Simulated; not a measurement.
# Co, a composed functional +U: a self-consistent calculation at fixed positions

Program: an electronic-structure code (development build), plane waves with its own PAW datasets. The cell is a known structure type with other elements put in, then strained and with its atoms displaced. It was generated, and needn't be a real material.

## Input

Lengths are in Å, energies in eV and positions fractional. Keys for the starting density, mixing and convergence are left out.

```yaml
crystal:
  lattice:
    - [-1.431432, 1.444348, 1.481817]
    - [1.399859, -1.400935, 1.406832]
    - [1.424888, 1.394392, -1.438405]
  atoms:
    - { symbol: Co, position: [0.011308, 0.046747, 0.070607], spin: 3.0 }
kpoints:
  mp_grid: { grid: [9, 9, 9], shift: [0.5, 0.5, 0.5] }
magnetization:
  spin_polarized: true
scf:
  occupations: { method: fermi_dirac }
hamiltonian:
  pseudopotentials: { kind: paw }
  xc: { exchange: r2scan, correlation: pbe }
  hubbard:
    projectors: all-electron-ortho-atomic
    sites: [{ species: Co, l: d, u_eff: 2.76 }]
basis:
  ecutwfc: 500
```

## Result

- Free energy: -5129.6547 eV per cell, -5129.6547 eV per atom (its zero depends on the PAW datasets)
- Energy extrapolated to zero smearing: -5129.6465 eV per cell
- Valence electrons: 17
- k-points at the start of the run: 365
- Spin: collinear
- Total spin moment of the cell: about 1.9 μB

Electrons near each atom are the smooth valence density's integral over a sphere (radii in Å: Co 1.39). The spheres may overlap, only waves up to 11 Å⁻¹ are summed, and the values aren't ionic charges. The spin moments are the program's own, from other spheres that don't overlap.

| Atom | Electrons | Spin moment, μB |
|---|---|---|
| Co 1 | 16.77 | 1.98 |

Eigenvalues of the Hubbard occupation matrices (spin up; spin down):

- Co 1 3d: 0.97 0.97 0.97 0.99 0.99; 0.12 0.14 0.85 0.86 0.89

Long-wave Fourier components of the smooth valence density, as its integral over the cell times exp(-iG·r), in electrons:

| h k l | d, Å | Re | Im |
|---|---|---|---|
| 1 0 0 | 2.055 | 9.76 | -0.69 |
| 1 0 -1 | 2.042 | 9.07 | 3.54 |
| 1 -1 0 | 2.006 | 9.36 | 2.12 |
| 0 0 1 | 1.998 | 8.63 | -4.10 |
| 0 1 0 | 1.997 | 9.15 | -2.77 |
| 0 1 -1 | 1.994 | 9.43 | 1.42 |
| 1 1 -1 | 1.444 | 6.68 | 0.53 |
| 1 -1 1 | 1.419 | 6.38 | -1.43 |
| 1 -1 -1 | 1.412 | 5.13 | 4.03 |
| 2 0 -1 | 1.193 | 4.82 | 1.50 |
| 2 -1 0 | 1.179 | 4.88 | 0.74 |
| 2 -1 -1 | 1.174 | 4.14 | 2.80 |
| 1 1 0 | 1.173 | 4.63 | -1.77 |
| 1 1 -2 | 1.167 | 4.20 | 2.42 |

This state isn't known to be the ground state.
